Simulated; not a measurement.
# Au3Ce3, PBE: a self-consistent calculation at fixed positions

Program: an electronic-structure code (development build), plane waves with its own PAW datasets. The system is an isolated atom, molecule or cluster in a periodic box.

## Input

Lengths are in Å, energies in eV and positions fractional. Keys for the starting density, mixing and convergence are left out.

```yaml
crystal:
  lattice:
    - [16.330171, 0.0, 0.0]
    - [0.0, 16.330171, 0.0]
    - [0.0, 0.0, 16.330171]
  atoms:
    - { symbol: Au, position: [0.5, 0.5, 0.5] }
    - { symbol: Ce, position: [0.500001149, 0.344916564, 0.411351448] }
    - { symbol: Ce, position: [0.63430687, 0.577540555, 0.411351448] }
    - { symbol: Au, position: [0.5, 0.5, 0.322702897] }
    - { symbol: Ce, position: [0.36569601, 0.577540555, 0.411351448] }
    - { symbol: Au, position: [0.365694861, 0.732623991, 0.5] }
kpoints:
  mp_grid: { grid: [1, 1, 1], shift: [0.0, 0.0, 0.0] }
magnetization:
  spin_polarized: false
scf:
  occupations: { method: cold, width: 0.043 }
  lower_state_search: "off"
hamiltonian:
  pseudopotentials: { kind: paw }
  xc: pbe
basis:
  ecutwfc: 420
```

## Result

- Free energy: -59165.8969 eV per cell, -9860.9828 eV per atom (its zero depends on the PAW datasets)
- Energy extrapolated to zero smearing: -59165.8756 eV per cell
- Valence electrons: 93
- k-points at the start of the run: 1
- Spin: not polarised

Electrons near each atom are the smooth valence density's integral over a sphere (radii in Å: Au 1.40, Ce 1.40). The spheres may overlap, only waves up to 11 Å⁻¹ are summed, and the values aren't ionic charges.

| Atom | Electrons |
|---|---|
| Au 1 | 17.85 |
| Ce 2 | 9.28 |
| Ce 3 | 9.28 |
| Au 4 | 17.86 |
| Ce 5 | 9.30 |
| Au 6 | 17.73 |

Long-wave Fourier components of the smooth valence density, as its integral over the cell times exp(-iG·r), in electrons:

| h k l | d, Å | Re | Im |
|---|---|---|---|
| 0 0 1 | 16.330 | -74.8 | -34.8 |
| 0 1 0 | 16.330 | -66.2 | 19.9 |
| 1 0 0 | 16.330 | -76.8 | -14.1 |
| 0 1 1 | 11.547 | 50.8 | 10.6 |
| 0 1 -1 | 11.547 | 49.7 | -49.4 |
| 1 0 1 | 11.547 | 60.6 | 43.9 |
| 1 0 -1 | 11.547 | 60.5 | -16.2 |
| 1 1 0 | 11.547 | 71.3 | -8.66 |
| 1 -1 0 | 11.547 | 43.7 | 11.5 |
| 1 1 1 | 9.428 | -55.7 | -17.2 |
| 1 1 -1 | 9.428 | -57.7 | 34.9 |
| 1 -1 1 | 9.428 | -30.7 | -37.7 |
| 1 -1 -1 | 9.428 | -28.4 | 14.3 |
| 0 0 2 | 8.165 | 38.1 | 41.2 |

This state isn't known to be the ground state.
